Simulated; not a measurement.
# LuRb5, r2SCAN0: a self-consistent calculation at fixed positions

Program: an electronic-structure code (development build), plane waves with its own PAW datasets. The cell is a known structure type with other elements put in, at an estimated volume. It was generated, and needn't be a real material.

## Input

Lengths are in Å, energies in eV and positions fractional. Keys for the starting density, mixing and convergence are left out.

```yaml
crystal:
  lattice:
    - [0.0, 4.822699, 4.822699]
    - [4.822699, 0.0, 4.822699]
    - [4.822699, 4.822699, 0.0]
  atoms:
    - { symbol: Lu, position: [0.0, 0.0, 0.0] }
    - { symbol: Rb, position: [0.625, 0.625, 0.625] }
    - { symbol: Rb, position: [0.125, 0.625, 0.625] }
    - { symbol: Rb, position: [0.625, 0.625, 0.125] }
    - { symbol: Rb, position: [0.625, 0.125, 0.625] }
    - { symbol: Rb, position: [0.25, 0.25, 0.25] }
kpoints:
  mp_grid: { grid: [2, 2, 2], shift: [0, 0, 0] }
magnetization:
  spin_polarized: false
scf:
  occupations: { method: fermi_dirac }
hamiltonian:
  pseudopotentials: { kind: paw }
  xc: r2scan0
basis:
  ecutwfc: 500
```

## Result

The hybrid ran on the mesh above. Its free energy and density were then corrected to a 3×3×3 mesh, by adding the change that an r2SCAN run showed between the two meshes.

- Free energy: -31120.1319 eV per cell, -5186.6886 eV per atom (its zero depends on the PAW datasets)
- Valence electrons: 70
- k-points at the start of the run: 3
- Spin: not polarised

Electrons near each atom are the smooth valence density's integral over a sphere (radii in Å: Lu 1.40, Rb 1.40). The spheres may overlap, only waves up to 11 Å⁻¹ are summed, and the values aren't ionic charges.

| Atom | Electrons |
|---|---|
| Lu 1 | 22.64 |
| Rb 2 | 7.54 |
| Rb 3 | 7.54 |
| Rb 4 | 7.54 |
| Rb 5 | 7.54 |
| Rb 6 | 7.51 |

Long-wave Fourier components of the smooth valence density, as its integral over the cell times exp(-iG·r), in electrons:

| h k l | d, Å | Re | Im |
|---|---|---|---|
| 0 0 1 | 5.569 | 12.3 | 2.71 |
| 0 1 0 | 5.569 | 12.3 | 2.71 |
| 1 0 0 | 5.569 | 12.3 | 2.71 |
| 1 1 1 | 5.569 | 12.3 | -2.71 |
| 0 1 1 | 4.823 | 14.6 | 0.00 |
| 1 0 1 | 4.823 | 14.6 | 0.00 |
| 1 1 0 | 4.823 | 14.6 | 0.00 |
| 0 1 -1 | 3.410 | 22.9 | 0.00 |
| 1 0 -1 | 3.410 | 22.9 | 0.00 |
| 1 1 2 | 3.410 | 22.9 | 0.00 |
| 1 -1 0 | 3.410 | 22.9 | 0.00 |
| 1 2 1 | 3.410 | 22.9 | 0.00 |
| 2 1 1 | 3.410 | 22.9 | 0.00 |
| 0 1 2 | 2.908 | 22.3 | 9.58 |

This state isn't known to be the ground state.
